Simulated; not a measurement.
# Li2SnAg, a composed functional: a self-consistent calculation at fixed positions

Program: an electronic-structure code (development build), plane waves with its own PAW datasets. The cell matches entry 1509449 of the Crystallography Open Database, at 0.979 times its volume per atom.

## Input

Lengths are in Å, energies in eV and positions fractional. Keys for the starting density, mixing and convergence are left out.

```yaml
crystal:
  lattice:
    - [0.0, 3.258779, 3.258779]
    - [3.258779, 0.0, 3.258779]
    - [3.258779, 3.258779, 0.0]
  atoms:
    - { symbol: Li, position: [0.25, 0.25, 0.25] }
    - { symbol: Li, position: [0.75, 0.75, 0.75] }
    - { symbol: Sn, position: [0.5, 0.5, 0.5] }
    - { symbol: Ag, position: [0.0, 0.0, 0.0] }
kpoints:
  mp_grid: { grid: [3, 3, 3], shift: [0, 0, 0] }
magnetization:
  spin_polarized: false
scf:
  occupations: { method: fermi_dirac }
hamiltonian:
  pseudopotentials: { kind: paw }
  xc: { preset: r2scan0, exx: 0.291 }
basis:
  ecutwfc: 500
```

## Result

The hybrid ran on the mesh above. Its free energy and density were then corrected to a 5×5×5 mesh, by adding the change that an r2SCAN run showed between the two meshes.

- Free energy: -14053.1530 eV per cell, -3513.2883 eV per atom (its zero depends on the PAW datasets)
- Valence electrons: 39
- k-points at the start of the run: 4
- Spin: not polarised

Electrons near each atom are the smooth valence density's integral over a sphere (radii in Å: Li 1.40, Sn 1.40, Ag 1.40). The spheres may overlap, only waves up to 11 Å⁻¹ are summed, and the values aren't ionic charges.

| Atom | Electrons |
|---|---|
| Li 1 | 2.83 |
| Li 2 | 2.83 |
| Sn 3 | 12.22 |
| Ag 4 | 18.04 |

Long-wave Fourier components of the smooth valence density, as the integral over the cell of the density times exp(-iG·r), in electrons:

| h k l | d, Å | Re | Im |
|---|---|---|---|
| 0 0 1 | 3.763 | 4.86 | 0.00 |
| 0 1 0 | 3.763 | 4.86 | 0.00 |
| 1 0 0 | 3.763 | 4.86 | 0.00 |
| 1 1 1 | 3.763 | 4.86 | 0.00 |
| 0 1 1 | 3.259 | 18.2 | 0.00 |
| 1 0 1 | 3.259 | 18.2 | 0.00 |
| 1 1 0 | 3.259 | 18.2 | 0.00 |
| 0 1 -1 | 2.304 | 19.3 | 0.00 |
| 1 0 -1 | 2.304 | 19.3 | 0.00 |
| 1 1 2 | 2.304 | 19.3 | 0.00 |
| 1 2 1 | 2.304 | 19.3 | 0.00 |
| 1 -1 0 | 2.304 | 19.3 | 0.00 |
| 2 1 1 | 2.304 | 19.3 | 0.00 |
| 0 1 2 | 1.965 | 3.10 | 0.00 |

This state isn't known to be the ground state.
